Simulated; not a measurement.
# Cs4W12B12, a composed functional: a self-consistent calculation at fixed positions

Program: an electronic-structure code (development build), plane waves with its own PAW datasets. The cell is disordered. It was generated, and needn't be a real material.

## Input

Lengths are in Å, energies in eV and positions fractional. Keys for the starting density, mixing and convergence are left out.

```yaml
crystal:
  lattice:
    - [10.071972, -1.111738, -2.322498]
    - [-0.552171, 7.354716, 1.231225]
    - [0.722868, 0.873045, 7.958254]
  atoms:
    - { symbol: Cs, position: [0.367731, 0.237691, 0.938611] }
    - { symbol: Cs, position: [0.696643, 0.396865, 0.729335] }
    - { symbol: Cs, position: [0.761566, 0.796216, 0.321468] }
    - { symbol: Cs, position: [0.429034, 0.155442, 0.434437] }
    - { symbol: W, position: [0.70246, 0.984929, 0.63385] }
    - { symbol: W, position: [0.162827, 0.049159, 0.650466] }
    - { symbol: W, position: [0.013896, 0.26118, 0.770409] }
    - { symbol: W, position: [0.913944, 0.210642, 0.084188] }
    - { symbol: W, position: [0.585472, 0.957905, 0.944662] }
    - { symbol: W, position: [0.237409, 0.731817, 0.266288] }
    - { symbol: W, position: [0.153947, 0.622522, 0.608645] }
    - { symbol: W, position: [0.091082, 0.993234, 0.310642] }
    - { symbol: W, position: [0.927301, 0.1821, 0.444732] }
    - { symbol: W, position: [0.408524, 0.624391, 0.084164] }
    - { symbol: W, position: [0.661857, 0.213998, 0.169068] }
    - { symbol: W, position: [0.953637, 0.743308, 0.7456] }
    - { symbol: B, position: [0.097805, 0.463552, 0.120679] }
    - { symbol: B, position: [0.128303, 0.409077, 0.375618] }
    - { symbol: B, position: [0.874627, 0.832321, 0.001272] }
    - { symbol: B, position: [0.058374, 0.792082, 0.024176] }
    - { symbol: B, position: [0.607684, 0.694423, 0.830725] }
    - { symbol: B, position: [0.48048, 0.922545, 0.206874] }
    - { symbol: B, position: [0.387815, 0.619845, 0.691324] }
    - { symbol: B, position: [0.37836, 0.85805, 0.746988] }
    - { symbol: B, position: [0.591981, 0.475444, 0.223583] }
    - { symbol: B, position: [0.322632, 0.484562, 0.500374] }
    - { symbol: B, position: [0.895636, 0.469764, 0.230055] }
    - { symbol: B, position: [0.753092, 0.574877, 0.069641] }
kpoints:
  mp_grid: { grid: [2, 3, 3], shift: [0.0, 0.5, 0.5] }
magnetization:
  spin_polarized: false
scf:
  occupations: { method: fermi_dirac }
  lower_state_search: "off"
hamiltonian:
  pseudopotentials: { kind: paw }
  xc: { exchange: { slater: 0.69, rpbe: 0.31 }, correlation: pbesol }
basis:
  ecutwfc: 420
```

## Result

- Free energy: -145863.0973 eV per cell, -5209.3963 eV per atom (its zero depends on the PAW datasets)
- Energy extrapolated to zero smearing: -145862.6809 eV per cell
- Valence electrons: 240
- k-points at the start of the run: 10
- Spin: not polarised

Electrons near each atom are the smooth valence density's integral over a sphere (radii in Å: Cs 1.40, W 1.40, B 1.15). The spheres may overlap, only waves up to 11 Å⁻¹ are summed, and the values aren't ionic charges.

| Atom | Electrons |
|---|---|
| Cs 1 | 6.71 |
| Cs 2 | 6.73 |
| Cs 3 | 6.77 |
| Cs 4 | 6.73 |
| W 5 | 12.00 |
| W 6 | 12.07 |
| W 7 | 12.07 |
| W 8 | 12.23 |
| W 9 | 12.18 |
| W 10 | 12.19 |
| W 11 | 12.06 |
| W 12 | 12.05 |
| W 13 | 12.23 |
| W 14 | 12.04 |
| W 15 | 12.17 |
| W 16 | 11.99 |
| B 17 | 2.29 |
| B 18 | 2.46 |
| B 19 | 2.31 |
| B 20 | 2.33 |
| B 21 | 2.27 |
| B 22 | 2.36 |
| B 23 | 2.41 |
| B 24 | 2.29 |
| B 25 | 2.43 |
| B 26 | 2.35 |
| B 27 | 2.34 |
| B 28 | 2.45 |

Long-wave Fourier components of the smooth valence density, as its integral over the cell times exp(-iG·r), in electrons:

| h k l | d, Å | Re | Im |
|---|---|---|---|
| 1 0 0 | 10.110 | 25.6 | 1.03 |
| 0 0 1 | 7.720 | 0.27 | -0.49 |
| 0 1 0 | 7.091 | 28.1 | -4.80 |
| 1 0 -1 | 6.438 | -23.7 | 6.19 |
| 1 -1 0 | 6.382 | -17.2 | 26.4 |
| 0 1 1 | 5.988 | -13.3 | 1.78 |
| 1 0 1 | 5.873 | -27.4 | 26.0 |
| 1 -1 -1 | 5.762 | -8.72 | -1.23 |
| 1 1 0 | 5.361 | 26.0 | 2.66 |
| 2 0 0 | 5.055 | 8.44 | -16.0 |
| 1 1 1 | 4.702 | -7.68 | -35.2 |
| 0 1 -1 | 4.691 | -5.79 | -1.78 |
| 2 -1 0 | 4.528 | 0.22 | -1.68 |
| 2 0 -1 | 4.426 | 7.60 | 5.52 |

This state isn't known to be the ground state.
